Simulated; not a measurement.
# S2CeCs, a composed functional: a self-consistent calculation at fixed positions

Program: an electronic-structure code (development build), plane waves with its own PAW datasets. The cell is a known structure type with other elements put in, at an estimated volume. It was generated, and needn't be a real material.

## Input

Lengths are in Å, energies in eV and positions fractional. Keys for the starting density, mixing and convergence are left out.

```yaml
crystal:
  lattice:
    - [2.073681, 3.591718, 0.0]
    - [-2.073681, 3.591718, 0.0]
    - [0.0, -2.394479, 7.436352]
  atoms:
    - { symbol: S, position: [0.23501, 0.23501, 0.70503] }
    - { symbol: S, position: [0.76499, 0.76499, 0.29497] }
    - { symbol: Ce, position: [0.5, 0.5, 0.5] }
    - { symbol: Cs, position: [0.0, 0.0, 0.0] }
kpoints:
  mp_grid: { grid: [3, 3, 1], shift: [0, 0, 0] }
magnetization:
  spin_polarized: false
scf:
  occupations: { method: fermi_dirac }
hamiltonian:
  pseudopotentials: { kind: paw }
  xc:
    exchange: pbe
    correlation: pbe
    exx: { coeff: 0.275, omega: 0.164 }
basis:
  ecutwfc: 420
```

## Result

The hybrid ran on the mesh above. Its free energy and density were then corrected to a 5×5×3 mesh, by adding the change that a PBE run showed between the two meshes.

- Free energy: -14067.2166 eV per cell, -3516.8042 eV per atom (its zero depends on the PAW datasets)
- Valence electrons: 33
- k-points at the start of the run: 4
- Spin: not polarised

Electrons near each atom are the smooth valence density's integral over a sphere (radii in Å: S 1.32, Ce 1.40, Cs 1.40). The spheres may overlap, only waves up to 11 Å⁻¹ are summed, and the values aren't ionic charges.

| Atom | Electrons |
|---|---|
| S 1 | 5.44 |
| S 2 | 5.44 |
| Ce 3 | 9.22 |
| Cs 4 | 6.76 |

Long-wave Fourier components of the smooth valence density, as its integral over the cell times exp(-iG·r), in electrons:

| h k l | d, Å | Re | Im |
|---|---|---|---|
| 0 0 1 | 7.436 | -5.63 | 0.00 |
| 0 0 2 | 3.718 | 4.23 | 0.00 |
| 0 1 0 | 3.546 | -1.03 | 0.00 |
| 1 0 0 | 3.546 | -1.03 | 0.00 |
| 1 1 -1 | 3.546 | -1.03 | 0.00 |
| 0 1 -1 | 3.419 | 2.80 | 0.00 |
| 1 0 -1 | 3.419 | 2.80 | 0.00 |
| 1 1 0 | 3.419 | 2.80 | 0.00 |
| 0 1 1 | 3.020 | 12.7 | 0.00 |
| 1 0 1 | 3.020 | 12.7 | 0.00 |
| 1 1 -2 | 3.020 | 12.7 | 0.00 |
| 0 1 -2 | 2.798 | 0.71 | 0.00 |
| 1 0 -2 | 2.798 | 0.71 | 0.00 |
| 1 1 1 | 2.798 | 0.71 | 0.00 |

A later search on this cell and these settings reached a lower state, so the state above isn't the ground state.
